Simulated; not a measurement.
# Sb4Au4Na8, BLYP: a self-consistent calculation at fixed positions

Program: an electronic-structure code (development build), plane waves with its own PAW datasets. The cell is a slab in vacuum. It was generated, and needn't be a real material.

## Input

Lengths are in Å, energies in eV and positions fractional. Keys for the starting density, mixing and convergence are left out.

```yaml
crystal:
  lattice:
    - [5.983303, 0.0, 0.0]
    - [-0.04009, -6.090238, 0.0]
    - [0.0, 0.0, 27.69268358]
  atoms:
    - { symbol: Sb, position: [0.708126, 0.837623, 0.30694028] }
    - { symbol: Sb, position: [0.692641, 0.996955, 0.51609788] }
    - { symbol: Sb, position: [0.264942, 0.420324, 0.42070693] }
    - { symbol: Sb, position: [0.236764, 0.529509, 0.6314852] }
    - { symbol: Au, position: [0.024444, 0.590212, 0.37007572] }
    - { symbol: Au, position: [0.983764, 0.812148, 0.58757791] }
    - { symbol: Au, position: [0.455765, 0.567573, 0.36250011] }
    - { symbol: Au, position: [0.482838, 0.811339, 0.57971509] }
    - { symbol: Na, position: [0.763206, 0.105898, 0.39872993] }
    - { symbol: Na, position: [0.776035, 0.275258, 0.61828092] }
    - { symbol: Na, position: [0.267421, 0.10782, 0.33304783] }
    - { symbol: Na, position: [0.216134, 0.301378, 0.545181] }
    - { symbol: Na, position: [0.211914, 0.809182, 0.47159395] }
    - { symbol: Na, position: [0.190692, 0.043028, 0.69305972] }
    - { symbol: Na, position: [0.720142, 0.548997, 0.47154187] }
    - { symbol: Na, position: [0.724409, 0.756195, 0.68430997] }
kpoints:
  mp_grid: { grid: [3, 3, 1], shift: [0.0, 0.5, 0.0] }
magnetization:
  spin_polarized: false
scf:
  occupations: { method: fermi_dirac, width: 0.0275 }
  lower_state_search: "off"
hamiltonian:
  pseudopotentials: { kind: paw }
  xc: blyp
efield:
  axis: 3
  dipole_correction: true
basis:
  ecutwfc: 420
```

## Result

- Free energy: -90625.5037 eV per cell, -5664.0940 eV per atom (its zero depends on the PAW datasets)
- Energy extrapolated to zero smearing: -90625.4871 eV per cell
- Valence electrons: 208
- k-points at the start of the run: 5
- Spin: not polarised

Electrons near each atom are the smooth valence density's integral over a sphere (radii in Å: Sb 1.40, Au 1.40, Na 1.40). The spheres may overlap, only waves up to 11 Å⁻¹ are summed, and the values aren't ionic charges.

| Atom | Electrons |
|---|---|
| Sb 1 | 13.06 |
| Sb 2 | 13.28 |
| Sb 3 | 13.96 |
| Sb 4 | 13.25 |
| Au 5 | 18.09 |
| Au 6 | 17.85 |
| Au 7 | 18.26 |
| Au 8 | 17.97 |
| Na 9 | 8.23 |
| Na 10 | 8.22 |
| Na 11 | 8.21 |
| Na 12 | 8.28 |
| Na 13 | 8.29 |
| Na 14 | 8.18 |
| Na 15 | 8.26 |
| Na 16 | 8.21 |

Long-wave Fourier components of the smooth valence density, as its integral over the cell times exp(-iG·r), in electrons:

| h k l | d, Å | Re | Im |
|---|---|---|---|
| 0 0 1 | 27.693 | -152 | -8.95 |
| 0 0 2 | 13.846 | 34.6 | 5.37 |
| 0 0 3 | 9.231 | 50.3 | 10.3 |
| 0 0 4 | 6.923 | -58.2 | -25.4 |
| 0 1 0 | 6.090 | -9.08 | 44.7 |
| 1 0 0 | 5.983 | -2.74 | -7.73 |
| 0 1 1 | 5.948 | 7.40 | -13.3 |
| 0 1 -1 | 5.948 | 10.5 | -46.9 |
| 1 0 1 | 5.848 | 4.92 | 15.2 |
| 1 0 -1 | 5.848 | -1.03 | -1.16 |
| 0 1 2 | 5.575 | 7.35 | -25.9 |
| 0 1 -2 | 5.575 | -11.5 | 28.9 |
| 0 0 5 | 5.538 | 22.5 | 27.7 |
| 1 0 2 | 5.492 | 1.59 | -8.68 |

This state isn't known to be the ground state.
